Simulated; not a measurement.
# Co4Cr2Ga2, r2SCAN: a self-consistent calculation at fixed positions

Program: an electronic-structure code (development build), plane waves with its own PAW datasets. The cell is a crystal's, with a point defect. It was generated, and needn't be a real material.

## Input

Lengths are in Å, energies in eV and positions fractional. Keys for the starting density, mixing and convergence are left out.

```yaml
crystal:
  lattice:
    - [-2.943682, -0.019099, 2.888299]
    - [2.935679, 0.003859, 2.880296]
    - [0.022958, 5.784764, -0.01524]
  atoms:
    - { symbol: Co, position: [0.024445, 0.495221, 0.202062] }
    - { symbol: Co, position: [0.480226, 0.927407, 0.771042] }
    - { symbol: Co, position: [0.006752, 0.49838, 0.68474] }
    - { symbol: Co, position: [0.522257, 0.968798, 0.227331] }
    - { symbol: Cr, position: [0.012408, 0.009611, 0.017285] }
    - { symbol: Ga, position: [0.496628, 0.514381, 0.48572] }
    - { symbol: Cr, position: [0.054251, 0.998028, 0.47629] }
    - { symbol: Ga, position: [0.518054, 0.534233, 0.978358] }
kpoints:
  mp_grid: { grid: [5, 5, 3], shift: [0.0, 0.5, 0.0] }
magnetization:
  spin_polarized: false
scf:
  occupations: { method: gaussian, width: 0.1128 }
  lower_state_search: "off"
hamiltonian:
  pseudopotentials: { kind: paw }
  xc: r2scan
basis:
  ecutwfc: 500
```

## Result

- Free energy: -34868.1422 eV per cell, -4358.5178 eV per atom (its zero depends on the PAW datasets)
- Energy extrapolated to zero smearing: -34868.1033 eV per cell
- Valence electrons: 122
- k-points at the start of the run: 38
- Spin: not polarised

Electrons near each atom are the smooth valence density's integral over a sphere (radii in Å: Co 1.39, Cr 1.40, Ga 1.40). The spheres may overlap, only waves up to 11 Å⁻¹ are summed, and the values aren't ionic charges.

| Atom | Electrons |
|---|---|
| Co 1 | 17.03 |
| Co 2 | 17.18 |
| Co 3 | 16.92 |
| Co 4 | 17.07 |
| Cr 5 | 13.68 |
| Ga 6 | 12.46 |
| Cr 7 | 13.55 |
| Ga 8 | 12.81 |

Long-wave Fourier components of the smooth valence density, as the integral over the cell of the density times exp(-iG·r), in electrons:

| h k l | d, Å | Re | Im |
|---|---|---|---|
| 0 0 1 | 5.785 | 2.68 | -3.21 |
| 1 0 0 | 4.123 | 0.67 | -6.24 |
| 0 1 0 | 4.112 | -0.24 | 11.3 |
| 1 0 -1 | 3.372 | -5.66 | 6.90 |
| 0 1 1 | 3.354 | 1.30 | -2.05 |
| 0 1 -1 | 3.349 | 8.88 | 5.14 |
| 1 0 1 | 3.343 | -3.04 | 0.13 |
| 1 -1 0 | 2.940 | -12.6 | 9.76 |
| 0 0 2 | 2.892 | -7.56 | -11.7 |
| 1 1 0 | 2.884 | -12.4 | -13.4 |
| 1 -1 -1 | 2.629 | -2.27 | 5.64 |
| 1 -1 1 | 2.612 | -0.23 | 2.65 |
| 1 1 -1 | 2.587 | -8.27 | -1.73 |
| 1 1 1 | 2.576 | 4.71 | -0.76 |

This state isn't known to be the ground state. Spin polarisation was switched off, and a magnetic state may lie much lower.
